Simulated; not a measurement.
# Hg2In4S8, PBE: a self-consistent calculation at fixed positions

Program: an electronic-structure code (development build), plane waves with its own PAW datasets. The cell is a slab in vacuum. It was generated, and needn't be a real material.

## Input

Lengths are in Å, energies in eV and positions fractional. Keys for the starting density, mixing and convergence are left out.

```yaml
crystal:
  lattice:
    - [13.762158, 0.0, 0.0]
    - [2.308071, 7.207504, 0.0]
    - [0.0, 0.0, 17.00842918]
  atoms:
    - { symbol: Hg, position: [0.324525, 0.211507, 0.54158556] }
    - { symbol: Hg, position: [0.688454, 0.031067, 0.58630719] }
    - { symbol: In, position: [0.7856, 0.480596, 0.46881483] }
    - { symbol: In, position: [0.002386, 0.116327, 0.56141523] }
    - { symbol: In, position: [0.001111, 0.622976, 0.56927974] }
    - { symbol: In, position: [0.502723, 0.620366, 0.57247244] }
    - { symbol: S, position: [0.436946, 0.644005, 0.42530814] }
    - { symbol: S, position: [0.917985, 0.617041, 0.4280494] }
    - { symbol: S, position: [0.636302, 0.766989, 0.51364896] }
    - { symbol: S, position: [0.421179, 0.162466, 0.41369281] }
    - { symbol: S, position: [0.636122, 0.328681, 0.51448288] }
    - { symbol: S, position: [0.127476, 0.309543, 0.51644175] }
    - { symbol: S, position: [0.13612, 0.799879, 0.53056464] }
    - { symbol: S, position: [0.927935, 0.175101, 0.43121161] }
kpoints:
  mp_grid: { grid: [2, 3, 1], shift: [0.5, 0.5, 0.0] }
magnetization:
  spin_polarized: false
scf:
  occupations: { method: fermi_dirac }
hamiltonian:
  pseudopotentials: { kind: paw }
  xc: pbe
basis:
  ecutwfc: 420
efield:
  axis: 3
  dipole_correction: true
```

## Result

- Free energy: -57228.3083 eV per cell, -4087.7363 eV per atom (its zero depends on the PAW datasets)
- Energy extrapolated to zero smearing: -57228.0277 eV per cell
- Valence electrons: 140
- k-points at the start of the run: 3
- Spin: not polarised

Electrons near each atom are the smooth valence density's integral over a sphere (radii in Å: Hg 1.40, In 1.40, S 1.32). The spheres may overlap, only waves up to 11 Å⁻¹ are summed, and the values aren't ionic charges.

| Atom | Electrons |
|---|---|
| Hg 1 | 18.44 |
| Hg 2 | 18.48 |
| In 3 | 11.35 |
| In 4 | 11.37 |
| In 5 | 11.29 |
| In 6 | 11.34 |
| S 7 | 4.87 |
| S 8 | 5.10 |
| S 9 | 5.16 |
| S 10 | 4.88 |
| S 11 | 5.17 |
| S 12 | 5.12 |
| S 13 | 5.06 |
| S 14 | 5.12 |

Long-wave Fourier components of the smooth valence density, as its integral over the cell times exp(-iG·r), in electrons:

| h k l | d, Å | Re | Im |
|---|---|---|---|
| 0 0 1 | 17.008 | -127 | 20.3 |
| 1 0 0 | 13.107 | -0.78 | 13.2 |
| 1 0 1 | 10.382 | -1.97 | -12.0 |
| 1 0 -1 | 10.382 | 2.16 | -9.99 |
| 0 0 2 | 8.504 | 93.1 | -35.3 |
| 1 1 0 | 7.330 | -13.9 | -0.88 |
| 0 1 0 | 7.207 | -1.38 | -14.9 |
| 1 0 2 | 7.134 | 3.22 | 7.11 |
| 1 0 -2 | 7.134 | -0.22 | 3.52 |
| 1 1 1 | 6.731 | 3.23 | 1.10 |
| 1 1 -1 | 6.731 | 22.9 | 4.00 |
| 0 1 1 | 6.636 | 3.35 | 23.4 |
| 0 1 -1 | 6.636 | 1.89 | 5.38 |
| 2 0 0 | 6.553 | 10.0 | 1.66 |

This state isn't known to be the ground state.
